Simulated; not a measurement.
# Ni2Se2, PBE: a self-consistent calculation at fixed positions

Program: an electronic-structure code (development build), plane waves with its own PAW datasets. The cell is a known structure type with other elements put in, at an estimated volume. It was generated, and needn't be a real material.

## Input

Lengths are in Å, energies in eV and positions fractional. Keys for the starting density, mixing and convergence are left out.

```yaml
crystal:
  lattice:
    - [5.20694906, 2.60347453, 2.60347453]
    - [2.60347453, 5.20694906, 2.60347453]
    - [2.60347453, 2.60347453, 5.20694906]
  atoms:
    - { symbol: Ni, position: [0.0, 0.0, 0.0], spin: 2.0 }
    - { symbol: Ni, position: [0.5, 0.5, 0.5], spin: 2.0 }
    - { symbol: Se, position: [0.25, 0.25, 0.25] }
    - { symbol: Se, position: [0.75, 0.75, 0.75] }
kpoints:
  mp_grid: { grid: [6, 6, 6], shift: [0.0, 0.0, 0.0] }
magnetization:
  spin_polarized: true
scf:
  occupations: { method: fermi_dirac }
hamiltonian:
  pseudopotentials: { kind: paw }
  xc: pbe
basis:
  ecutwfc: 420
```

## Result

- Free energy: -22617.8706 eV per cell, -5654.4676 eV per atom (its zero depends on the PAW datasets)
- Energy extrapolated to zero smearing: -22617.8240 eV per cell
- Valence electrons: 68
- k-points at the start of the run: 112 (the crystal's symmetry wasn't imposed)
- Spin: collinear
- Total spin moment of the cell: about 0.0 μB

Electrons near each atom are the smooth valence density's integral over a sphere (radii in Å: Ni 1.38, Se 1.40). The spheres may overlap, only waves up to 11 Å⁻¹ are summed, and the values aren't ionic charges. The spin moments are the program's own, from other spheres that don't overlap.

| Atom | Electrons | Spin moment, μB |
|---|---|---|
| Ni 1 | 17.33 | -0.66 |
| Ni 2 | 17.33 | 0.66 |
| Se 3 | 14.95 | 0.00 |
| Se 4 | 14.95 | 0.00 |

Long-wave Fourier components of the smooth valence density, as the integral over the cell of the density times exp(-iG·r), in electrons:

| h k l | d, Å | Re | Im |
|---|---|---|---|
| 0 1 1 | 3.006 | 5.44 | 0.00 |
| 2 2 2 | 3.006 | 5.45 | 0.00 |
| 1 0 1 | 3.006 | 5.44 | 0.00 |
| 1 1 0 | 3.006 | 5.44 | 0.00 |
| 1 1 2 | 2.603 | 44.8 | 0.00 |
| 1 2 1 | 2.603 | 44.8 | 0.00 |
| 2 1 1 | 2.603 | 44.8 | 0.00 |
| 2 3 3 | 1.841 | 33.8 | 0.00 |
| 3 2 3 | 1.841 | 33.8 | 0.00 |
| 3 3 2 | 1.841 | 33.8 | 0.00 |
| 0 1 -1 | 1.841 | 33.8 | 0.00 |
| 1 0 -1 | 1.841 | 33.8 | 0.00 |
| 1 -1 0 | 1.841 | 33.8 | 0.00 |
| 4 3 3 | 1.570 | 4.73 | 0.00 |

This state isn't known to be the ground state.
